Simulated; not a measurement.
# Ce2C4B4, a composed functional: a self-consistent calculation at fixed positions

Program: an electronic-structure code (development build), plane waves with its own PAW datasets. The cell is a slab in vacuum. It was generated, and needn't be a real material.

## Input

Lengths are in Å, energies in eV and positions fractional. Keys for the starting density, mixing and convergence are left out.

```yaml
crystal:
  lattice:
    - [5.401268, 0.0, 0.0]
    - [-0.234293, 6.480655, 0.0]
    - [0.0, 0.0, 12.013531]
  atoms:
    - { symbol: Ce, position: [0.995842, 0.30251, 0.237307] }
    - { symbol: Ce, position: [0.507615, 0.638296, 0.103451] }
    - { symbol: C, position: [0.142803, 0.911969, 0.203653] }
    - { symbol: C, position: [0.328145, 0.247373, 0.070672] }
    - { symbol: C, position: [0.852802, 0.378237, 0.026784] }
    - { symbol: C, position: [0.670449, 0.039505, 0.151802] }
    - { symbol: B, position: [0.342686, 0.04391, 0.147176] }
    - { symbol: B, position: [0.150373, 0.379911, 0.028351] }
    - { symbol: B, position: [0.650485, 0.204836, 0.068051] }
    - { symbol: B, position: [0.84306, 0.900399, 0.212473] }
kpoints:
  mp_grid: { grid: [4, 3, 1], shift: [0.0, 0.0, 0.0] }
magnetization:
  spin_polarized: false
scf:
  occupations: { method: fermi_dirac, width: 0.0315 }
  lower_state_search: "off"
hamiltonian:
  pseudopotentials: { kind: paw }
  xc: { exchange: { rpbe: 0.3, slater: 0.7 }, correlation: lyp }
basis:
  ecutwfc: 420
```

## Result

- Free energy: -14361.7338 eV per cell, -1436.1734 eV per atom (its zero depends on the PAW datasets)
- Energy extrapolated to zero smearing: -14361.6996 eV per cell
- Valence electrons: 52
- k-points at the start of the run: 7
- Spin: not polarised

Electrons near each atom are the smooth valence density's integral over a sphere (radii in Å: Ce 1.40, C 1.06, B 1.15). The spheres may overlap, only waves up to 11 Å⁻¹ are summed, and the values aren't ionic charges.

| Atom | Electrons |
|---|---|
| Ce 1 | 9.35 |
| Ce 2 | 9.27 |
| C 3 | 3.85 |
| C 4 | 4.21 |
| C 5 | 3.80 |
| C 6 | 4.24 |
| B 7 | 3.47 |
| B 8 | 3.48 |
| B 9 | 3.48 |
| B 10 | 3.22 |

Long-wave Fourier components of the smooth valence density, as its integral over the cell times exp(-iG·r), in electrons:

| h k l | d, Å | Re | Im |
|---|---|---|---|
| 0 0 1 | 12.014 | 28.4 | -33.8 |
| 0 1 0 | 6.481 | -1.62 | -10.1 |
| 0 0 2 | 6.007 | -4.22 | -25.8 |
| 0 1 1 | 5.704 | -9.05 | -7.75 |
| 0 1 -1 | 5.704 | 1.42 | -2.16 |
| 1 0 0 | 5.398 | 1.11 | 0.70 |
| 1 0 1 | 4.924 | -5.26 | -2.88 |
| 1 0 -1 | 4.924 | -5.75 | 3.82 |
| 0 1 2 | 4.405 | -8.36 | -1.63 |
| 0 1 -2 | 4.405 | -6.69 | 0.59 |
| 1 -1 0 | 4.223 | -0.02 | 8.80 |
| 1 1 0 | 4.076 | -0.36 | -9.08 |
| 1 0 2 | 4.015 | -8.81 | 7.21 |
| 1 0 -2 | 4.015 | -9.03 | -6.88 |

This state isn't known to be the ground state.
